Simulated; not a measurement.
# Ir2Hg4, r2SCAN: a self-consistent calculation at fixed positions

Program: an electronic-structure code (development build), plane waves with its own PAW datasets. The cell is a known structure type with other elements put in, then strained and with its atoms displaced. It was generated, and needn't be a real material.

## Input

Lengths are in Å, energies in eV and positions fractional. Keys for the starting density, mixing and convergence are left out.

```yaml
crystal:
  lattice:
    - [3.272872, -0.073688, -0.076583]
    - [-1.700252, 2.845693, 0.069974]
    - [-0.297878, 0.142294, 13.328927]
  atoms:
    - { symbol: Ir, position: [0.333646, 0.679187, 0.260735] }
    - { symbol: Ir, position: [0.811165, 0.348112, 0.755801] }
    - { symbol: Hg, position: [0.293006, 0.603364, 0.633201] }
    - { symbol: Hg, position: [0.653044, 0.357792, 0.116675] }
    - { symbol: Hg, position: [0.301229, 0.634696, 0.896808] }
    - { symbol: Hg, position: [0.509041, 0.311689, 0.363197] }
kpoints:
  mp_grid: { grid: [6, 6, 2], shift: [0.5, 0.5, 0.5] }
magnetization:
  spin_polarized: false
scf:
  occupations: { method: gaussian, width: 0.1875 }
  lower_state_search: "off"
hamiltonian:
  pseudopotentials: { kind: paw }
  xc: r2scan
basis:
  ecutwfc: 500
```

## Result

- Free energy: -79196.1221 eV per cell, -13199.3537 eV per atom (its zero depends on the PAW datasets)
- Energy extrapolated to zero smearing: -79196.0800 eV per cell
- Valence electrons: 114
- k-points at the start of the run: 36
- Spin: not polarised

Electrons near each atom are the smooth valence density's integral over a sphere (radii in Å: Ir 1.40, Hg 1.40). The spheres may overlap, only waves up to 11 Å⁻¹ are summed, and the values aren't ionic charges.

| Atom | Electrons |
|---|---|
| Ir 1 | 16.91 |
| Ir 2 | 16.61 |
| Hg 3 | 19.15 |
| Hg 4 | 18.70 |
| Hg 5 | 18.86 |
| Hg 6 | 19.57 |

Long-wave Fourier components of the smooth valence density, as its integral over the cell times exp(-iG·r), in electrons:

| h k l | d, Å | Re | Im |
|---|---|---|---|
| 0 0 1 | 13.316 | 3.73 | -1.53 |
| 0 0 2 | 6.658 | -27.9 | 2.46 |
| 0 0 3 | 4.439 | 12.3 | 2.62 |
| 0 0 4 | 3.329 | -29.5 | -1.49 |
| 1 -1 0 | 2.880 | -24.7 | 4.43 |
| 1 -1 -1 | 2.845 | 13.8 | 10.5 |
| 0 1 0 | 2.806 | -38.5 | -3.29 |
| 1 -1 1 | 2.787 | -27.0 | -12.2 |
| 1 0 0 | 2.771 | -26.1 | -11.5 |
| 0 1 1 | 2.757 | -11.3 | -3.00 |
| 0 1 -1 | 2.735 | 6.43 | 6.29 |
| 1 0 -1 | 2.728 | -3.22 | -10.5 |
| 1 0 1 | 2.698 | 7.47 | 22.5 |
| 1 -1 -2 | 2.693 | 11.8 | -7.50 |

This state isn't known to be the ground state.
